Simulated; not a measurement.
# OH2, r2SCAN: a self-consistent calculation at fixed positions

Program: an electronic-structure code (development build), plane waves with its own PAW datasets. The system is an isolated atom, molecule or cluster in a periodic box.

## Input

Lengths are in Å, energies in eV and positions fractional. Keys for the starting density, mixing and convergence are left out.

```yaml
crystal:
  lattice:
    - [7.851683, 0.0, 0.0]
    - [0.0, 8.698692, 0.0]
    - [0.0, 0.0, 8.354859]
  atoms:
    - { symbol: O, position: [0.518248795, 0.466210712, 0.444300533] }
    - { symbol: H, position: [0.472773568, 0.426738679, 0.555699467] }
    - { symbol: H, position: [0.527226432, 0.573261321, 0.464654111] }
kpoints:
  mp_grid: { grid: [1, 1, 1], shift: [0.0, 0.0, 0.0] }
magnetization:
  spin_polarized: false
scf:
  occupations: { method: fermi_dirac }
  lower_state_search: "off"
hamiltonian:
  pseudopotentials: { kind: paw }
  xc: r2scan
basis:
  ecutwfc: 500
```

## Result

- Free energy: -600.1820 eV per cell, -200.0607 eV per atom (its zero depends on the PAW datasets)
- Energy extrapolated to zero smearing: -600.1820 eV per cell
- Valence electrons: 8
- k-points at the start of the run: 1
- Spin: not polarised

Electrons near each atom are the smooth valence density's integral over a sphere (radii in Å: O 0.95, H 0.66). The spheres may overlap, only waves up to 11 Å⁻¹ are summed, and the values aren't ionic charges.

| Atom | Electrons |
|---|---|
| O 1 | 5.91 |
| H 2 | 0.86 |
| H 3 | 1.11 |

Long-wave Fourier components of the smooth valence density, as its integral over the cell times exp(-iG·r), in electrons:

| h k l | d, Å | Re | Im |
|---|---|---|---|
| 0 1 0 | 8.699 | -7.38 | -1.34 |
| 0 0 1 | 8.355 | -7.17 | -2.07 |
| 1 0 0 | 7.852 | -7.46 | 0.71 |
| 0 1 1 | 6.026 | 6.32 | 3.13 |
| 0 1 -1 | 6.026 | 6.93 | -0.76 |
| 1 1 0 | 5.829 | 6.97 | 0.58 |
| 1 -1 0 | 5.829 | 6.82 | -1.91 |
| 1 0 1 | 5.722 | 6.95 | 1.30 |
| 1 0 -1 | 5.722 | 6.44 | -2.59 |
| 1 1 1 | 4.780 | -6.21 | -2.38 |
| 1 1 -1 | 4.780 | -6.30 | 1.37 |
| 1 -1 1 | 4.780 | -6.65 | -0.06 |
| 1 -1 -1 | 4.780 | -5.61 | 3.47 |
| 0 2 0 | 4.349 | 5.80 | 2.28 |

This state isn't known to be the ground state.
